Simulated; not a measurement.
# AlH3, r2SCAN0: a self-consistent calculation at fixed positions

Program: an electronic-structure code (development build), plane waves with its own PAW datasets. The system is an isolated atom, molecule or cluster in a periodic box.

## Input

Lengths are in Å, energies in eV and positions fractional. Keys for the starting density, mixing and convergence are left out.

```yaml
crystal:
  lattice:
    - [12.969994, 0.0, 0.0]
    - [0.0, 12.99188, 0.0]
    - [0.0, 0.0, 10.857748]
  atoms:
    - { symbol: Al, position: [0.474173418, 0.514795793, 0.504820437] }
    - { symbol: H, position: [0.44736428, 0.402139234, 0.518818795] }
    - { symbol: H, position: [0.402817789, 0.597860766, 0.481181205] }
    - { symbol: H, position: [0.597182211, 0.54575093, 0.513975091] }
kpoints:
  mp_grid: { grid: [1, 1, 1], shift: [0, 0, 0] }
magnetization:
  spin_polarized: false
scf:
  occupations: { method: gaussian, width: 0.0295 }
hamiltonian:
  pseudopotentials: { kind: paw }
  xc: r2scan0
basis:
  ecutwfc: 500
```

## Result

- Free energy: -586.4548 eV per cell, -146.6137 eV per atom (its zero depends on the PAW datasets)
- Valence electrons: 6
- k-points at the start of the run: 1
- Spin: not polarised

Electrons near each atom are the smooth valence density's integral over a sphere (radii in Å: Al 1.40, H 0.66). The spheres may overlap, only waves up to 11 Å⁻¹ are summed, and the values aren't ionic charges.

| Atom | Electrons |
|---|---|
| Al 1 | 2.44 |
| H 2 | 0.72 |
| H 3 | 0.76 |
| H 4 | 0.67 |

Long-wave Fourier components of the smooth valence density, as its integral over the cell times exp(-iG·r), in electrons:

| h k l | d, Å | Re | Im |
|---|---|---|---|
| 0 1 0 | 12.992 | -5.21 | 0.54 |
| 1 0 0 | 12.970 | -5.18 | -0.71 |
| 0 0 1 | 10.858 | -5.65 | 0.17 |
| 1 1 0 | 9.179 | 4.50 | 0.14 |
| 1 -1 0 | 9.179 | 4.50 | 0.87 |
| 0 1 1 | 8.331 | 5.04 | -0.66 |
| 0 1 -1 | 8.331 | 4.77 | -0.35 |
| 1 0 1 | 8.325 | 4.78 | 0.51 |
| 1 0 -1 | 8.325 | 4.97 | 0.83 |
| 1 1 1 | 7.010 | -4.28 | -0.07 |
| 1 1 -1 | 7.010 | -4.20 | -0.19 |
| 1 -1 1 | 7.010 | -4.02 | -0.59 |
| 1 -1 -1 | 7.010 | -4.44 | -1.06 |
| 0 2 0 | 6.496 | 3.27 | -0.90 |

This state isn't known to be the ground state.
